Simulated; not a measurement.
# As6La2Ge3, PBEsol with spin-orbit coupling: a self-consistent calculation at fixed positions

Program: an electronic-structure code (development build), plane waves with its own PAW datasets. The cell is a known structure type with other elements put in, at an estimated volume. It was generated, and needn't be a real material.

## Input

Lengths are in Å, energies in eV and positions fractional. Keys for the starting density, mixing and convergence are left out.

```yaml
crystal:
  lattice:
    - [8.079193, 0.0, 0.0]
    - [-4.039596, 6.996788, 0.0]
    - [0.0, 0.0, 4.300645]
  atoms:
    - { symbol: As, position: [0.1909, 0.0, 0.0] }
    - { symbol: As, position: [0.8091, 0.8091, 0.0] }
    - { symbol: As, position: [0.0, 0.1909, 0.0] }
    - { symbol: La, position: [0.3333, 0.6667, 0.0] }
    - { symbol: La, position: [0.6667, 0.3333, 0.0] }
    - { symbol: Ge, position: [0.386, 0.0, 0.5] }
    - { symbol: Ge, position: [0.614, 0.614, 0.5] }
    - { symbol: Ge, position: [0.0, 0.386, 0.5] }
    - { symbol: As, position: [0.7132, 0.0, 0.5] }
    - { symbol: As, position: [0.2868, 0.2868, 0.5] }
    - { symbol: As, position: [0.0, 0.7132, 0.5] }
kpoints:
  mp_grid: { grid: [3, 3, 4], shift: [0.0, 0.0, 0.0] }
magnetization:
  noncollinear: true
  spin_orbit: true
scf:
  occupations: { method: fermi_dirac }
hamiltonian:
  pseudopotentials: { kind: paw_fr }
  xc: pbesol
basis:
  ecutwfc: 420
```

## Result

- Free energy: -53974.4677 eV per cell, -4906.7698 eV per atom (its zero depends on the PAW datasets)
- Energy extrapolated to zero smearing: -53974.3677 eV per cell
- Valence electrons: 154
- k-points at the start of the run: 12
- Spin: spinor wavefunctions, with every site's spin moment under 0.01 μB

Electrons near each atom are the smooth valence density's integral over a sphere (radii in Å: As 1.40, La 1.40, Ge 1.40). The spheres may overlap, only waves up to 11 Å⁻¹ are summed, and the values aren't ionic charges.

| Atom | Electrons |
|---|---|
| As 1 | 14.01 |
| As 2 | 14.01 |
| As 3 | 14.01 |
| La 4 | 8.18 |
| La 5 | 8.18 |
| Ge 6 | 12.95 |
| Ge 7 | 12.95 |
| Ge 8 | 12.95 |
| As 9 | 13.88 |
| As 10 | 13.88 |
| As 11 | 13.88 |

Long-wave Fourier components of the smooth valence density, as its integral over the cell times exp(-iG·r), in electrons:

| h k l | d, Å | Re | Im |
|---|---|---|---|
| 0 1 0 | 6.997 | 15.8 | 0.00 |
| 1 0 0 | 6.997 | 15.8 | 0.00 |
| 1 -1 0 | 6.997 | 15.7 | 0.00 |
| 0 0 1 | 4.301 | -21.5 | 0.00 |
| 1 1 0 | 4.040 | -19.4 | -11.4 |
| 1 -2 0 | 4.040 | -19.4 | -11.4 |
| 2 -1 0 | 4.040 | -19.4 | 11.4 |
| 0 1 1 | 3.664 | 13.5 | 0.00 |
| 0 1 -1 | 3.664 | 13.5 | 0.00 |
| 1 0 1 | 3.664 | 13.5 | 0.00 |
| 1 0 -1 | 3.664 | 13.5 | 0.00 |
| 1 -1 1 | 3.664 | 13.5 | 0.00 |
| 1 -1 -1 | 3.664 | 13.5 | 0.00 |
| 0 2 0 | 3.498 | -5.54 | 0.00 |

This state isn't known to be the ground state.
